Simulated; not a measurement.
# IrCd2Na3O6, PBE: a self-consistent calculation at fixed positions

Program: an electronic-structure code (development build), plane waves with its own PAW datasets. The cell is strained, with displaced atoms. It was generated, and needn't be a real material.

## Input

Lengths are in Å, energies in eV and positions fractional. Keys for the starting density, mixing and convergence are left out.

```yaml
crystal:
  lattice:
    - [2.829379, 4.834056, -0.022011]
    - [2.852874, -4.847657, 0.047855]
    - [1.923285, 0.033529, -5.299614]
  atoms:
    - { symbol: Ir, position: [0.982528, 0.986346, 0.015144] }
    - { symbol: Cd, position: [0.6884, 0.337872, 0.975001] }
    - { symbol: Cd, position: [0.322, 0.639499, 0.989175] }
    - { symbol: Na, position: [0.493797, 0.496343, 0.515104] }
    - { symbol: Na, position: [0.847327, 0.179401, 0.510855] }
    - { symbol: Na, position: [0.167467, 0.824021, 0.503604] }
    - { symbol: O, position: [0.655682, 0.943692, 0.192989] }
    - { symbol: O, position: [0.101563, 0.358774, 0.772978] }
    - { symbol: O, position: [0.36305, 0.054811, 0.78288] }
    - { symbol: O, position: [0.933839, 0.665909, 0.188989] }
    - { symbol: O, position: [0.7554, 0.736351, 0.799327] }
    - { symbol: O, position: [0.201443, 0.201664, 0.187818] }
kpoints:
  mp_grid: { grid: [4, 4, 4], shift: [0.5, 0.0, 0.0] }
magnetization:
  spin_polarized: false
scf:
  occupations: { method: fermi_dirac }
  lower_state_search: "off"
hamiltonian:
  pseudopotentials: { kind: paw }
  xc: pbe
basis:
  ecutwfc: 420
```

## Result

- Free energy: -36305.5557 eV per cell, -3025.4630 eV per atom (its zero depends on the PAW datasets)
- Energy extrapolated to zero smearing: -36305.4388 eV per cell
- Valence electrons: 120
- k-points at the start of the run: 32
- Spin: not polarised

Electrons near each atom are the smooth valence density's integral over a sphere (radii in Å: Ir 1.40, Cd 1.40, Na 1.40, O 0.95). The spheres may overlap, only waves up to 11 Å⁻¹ are summed, and the values aren't ionic charges.

| Atom | Electrons |
|---|---|
| Ir 1 | 17.33 |
| Cd 2 | 18.89 |
| Cd 3 | 18.90 |
| Na 4 | 8.54 |
| Na 5 | 8.43 |
| Na 6 | 8.43 |
| O 7 | 5.77 |
| O 8 | 5.71 |
| O 9 | 5.63 |
| O 10 | 5.81 |
| O 11 | 5.68 |
| O 12 | 5.78 |

Long-wave Fourier components of the smooth valence density, as its integral over the cell times exp(-iG·r), in electrons:

| h k l | d, Å | Re | Im |
|---|---|---|---|
| 0 0 1 | 5.308 | 34.2 | 4.96 |
| 1 -1 0 | 4.840 | 2.96 | 2.05 |
| 0 1 0 | 4.701 | -1.97 | 0.24 |
| 1 0 0 | 4.664 | 4.60 | 0.74 |
| 1 0 1 | 4.182 | 2.05 | -2.05 |
| 0 1 1 | 4.168 | 0.17 | -4.87 |
| 1 -1 1 | 3.603 | -0.17 | -1.73 |
| 1 -1 -1 | 3.551 | -1.84 | 3.74 |
| 0 1 -1 | 3.102 | -7.08 | 6.21 |
| 1 0 -1 | 3.075 | -2.38 | 6.95 |
| 1 1 1 | 2.797 | 14.1 | 4.33 |
| 1 -2 0 | 2.775 | 8.88 | -5.07 |
| 2 -1 0 | 2.752 | 15.3 | -1.25 |
| 1 0 2 | 2.679 | -4.99 | -4.18 |

This state isn't known to be the ground state.
